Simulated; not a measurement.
# Na4HgP2, a composed functional: a self-consistent calculation at fixed positions

Program: an electronic-structure code (development build), plane waves with its own PAW datasets. The cell is a known structure type with other elements put in, at an estimated volume, with no exact symmetry. It was generated, and needn't be a real material.

## Input

Lengths are in Å, energies in eV and positions fractional. Keys for the starting density, mixing and convergence are left out.

```yaml
crystal:
  lattice:
    - [4.94267372, 0.02754299, -0.0575806]
    - [-2.44748367, 4.31909882, -0.01447233]
    - [-0.11342896, -2.97318893, 8.50322248]
  atoms:
    - { symbol: Na, position: [0.219309, 0.420838, 0.595704] }
    - { symbol: Na, position: [0.717825, 0.52286, 0.384739] }
    - { symbol: Hg, position: [0.962094, 0.024832, 0.028604] }
    - { symbol: P, position: [0.076659, 0.190783, 0.301497] }
    - { symbol: P, position: [0.952492, 0.802176, 0.710202] }
    - { symbol: Na, position: [0.430182, 0.761555, 0.239612] }
    - { symbol: Na, position: [0.612308, 0.178157, 0.789553] }
kpoints:
  mp_grid: { grid: [4, 5, 2], shift: [0.5, 0.5, 0.5] }
magnetization:
  spin_polarized: false
scf:
  occupations: { method: fermi_dirac, width: 0.1021 }
  lower_state_search: "off"
hamiltonian:
  pseudopotentials: { kind: paw }
  xc:
    exchange: { pbe: { weight: 1.0, kappa: 0.811, mu: 0.2016 } }
    correlation: { pbe: { weight: 1.0, beta: 0.0732 } }
basis:
  ecutwfc: 420
```

## Result

- Free energy: -21220.6595 eV per cell, -3031.5228 eV per atom (its zero depends on the PAW datasets)
- Energy extrapolated to zero smearing: -21220.6580 eV per cell
- Valence electrons: 66
- k-points at the start of the run: 20
- Spin: not polarised

Electrons near each atom are the smooth valence density's integral over a sphere (radii in Å: Na 1.40, Hg 1.40, P 1.39). The spheres may overlap, only waves up to 11 Å⁻¹ are summed, and the values aren't ionic charges.

| Atom | Electrons |
|---|---|
| Na 1 | 8.38 |
| Na 2 | 8.35 |
| Hg 3 | 18.65 |
| P 4 | 4.60 |
| P 5 | 4.28 |
| Na 6 | 8.33 |
| Na 7 | 8.28 |

Long-wave Fourier components of the smooth valence density, as its integral over the cell times exp(-iG·r), in electrons:

| h k l | d, Å | Re | Im |
|---|---|---|---|
| 0 0 1 | 8.471 | 5.05 | -4.21 |
| 0 1 -1 | 4.285 | 15.9 | -2.15 |
| 0 0 2 | 4.236 | -1.39 | -1.99 |
| 1 0 0 | 4.231 | 8.47 | 4.77 |
| 1 -1 0 | 4.221 | 12.8 | 9.11 |
| 1 0 -1 | 4.121 | 11.6 | 4.72 |
| 0 1 0 | 4.076 | 7.09 | -4.11 |
| 1 -1 1 | 4.038 | 13.0 | -1.51 |
| 0 1 -2 | 3.613 | 3.75 | -0.21 |
| 1 -1 -1 | 3.562 | 1.27 | 10.4 |
| 1 0 1 | 3.519 | 10.2 | 5.46 |
| 1 0 -2 | 3.338 | 33.5 | 9.38 |
| 0 1 1 | 3.265 | 34.5 | 0.06 |
| 1 -1 2 | 3.255 | 33.7 | -2.89 |

This state isn't known to be the ground state.
